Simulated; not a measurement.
# Cr2F4, a composed functional: a self-consistent calculation at fixed positions

Program: an electronic-structure code (development build), plane waves with its own PAW datasets. The cell is strained, with displaced atoms. It was generated, and needn't be a real material.

## Input

Lengths are in Å, energies in eV and positions fractional. Keys for the starting density, mixing and convergence are left out.

```yaml
crystal:
  lattice:
    - [4.560832, 0.00527, 0.1097]
    - [0.005255, 4.656861, -0.033862]
    - [-0.301695, -0.025436, 3.366396]
  atoms:
    - { symbol: Cr, position: [0.010473, 0.999984, 0.021741], spin: 3.0 }
    - { symbol: Cr, position: [0.48292, 0.495382, 0.502947], spin: -3.0 }
    - { symbol: F, position: [0.303715, 0.283417, 0.065972] }
    - { symbol: F, position: [0.205159, 0.806842, 0.4611] }
    - { symbol: F, position: [0.712501, 0.693076, 0.981604] }
    - { symbol: F, position: [0.777898, 0.19641, 0.557886] }
kpoints:
  mp_grid: { grid: [4, 4, 5], shift: [0, 0, 0] }
magnetization:
  spin_polarized: true
scf:
  occupations: { method: fermi_dirac, width: 0.1174 }
hamiltonian:
  pseudopotentials: { kind: paw }
  xc: { exchange: pbesol, correlation: pbesol, exx: { coeff: 0.441 } }
basis:
  ecutwfc: 420
```

## Result

- Free energy: -9949.3484 eV per cell, -1658.2247 eV per atom (its zero depends on the PAW datasets)
- Energy extrapolated to zero smearing: -9949.3484 eV per cell
- Valence electrons: 56
- k-points at the start of the run: 42
- Spin: collinear
- Total spin moment of the cell: about 0.0 μB

Electrons near each atom are the smooth valence density's integral over a sphere (radii in Å: Cr 1.40, F 0.96). The spheres may overlap, only waves up to 11 Å⁻¹ are summed, and the values aren't ionic charges. The spin moments are the program's own, from other spheres that don't overlap.

| Atom | Electrons | Spin moment, μB |
|---|---|---|
| Cr 1 | 13.63 | 3.04 |
| Cr 2 | 13.60 | -3.07 |
| F 3 | 6.87 | -0.02 |
| F 4 | 6.85 | 0.02 |
| F 5 | 6.81 | -0.02 |
| F 6 | 6.82 | 0.01 |

Long-wave Fourier components of the smooth valence density, as its integral over the cell times exp(-iG·r), in electrons:

| h k l | d, Å | Re | Im |
|---|---|---|---|
| 0 1 0 | 4.657 | 0.79 | -0.64 |
| 1 0 0 | 4.552 | -0.68 | -1.57 |
| 0 0 1 | 3.372 | -0.07 | -2.20 |
| 1 1 0 | 3.257 | 21.2 | 0.95 |
| 1 -1 0 | 3.253 | 21.3 | -1.92 |
| 1 0 -1 | 2.799 | 18.4 | 1.83 |
| 0 1 -1 | 2.751 | 11.1 | 1.29 |
| 0 1 1 | 2.712 | 11.6 | -0.65 |
| 1 0 1 | 2.629 | 6.62 | 0.13 |
| 1 1 -1 | 2.413 | -17.6 | -3.14 |
| 1 -1 -1 | 2.385 | 18.2 | 1.14 |
| 0 2 0 | 2.328 | 0.77 | -0.53 |
| 1 -1 1 | 2.300 | 14.4 | -4.44 |
| 1 1 1 | 2.279 | -15.3 | -1.55 |

This state isn't known to be the ground state.
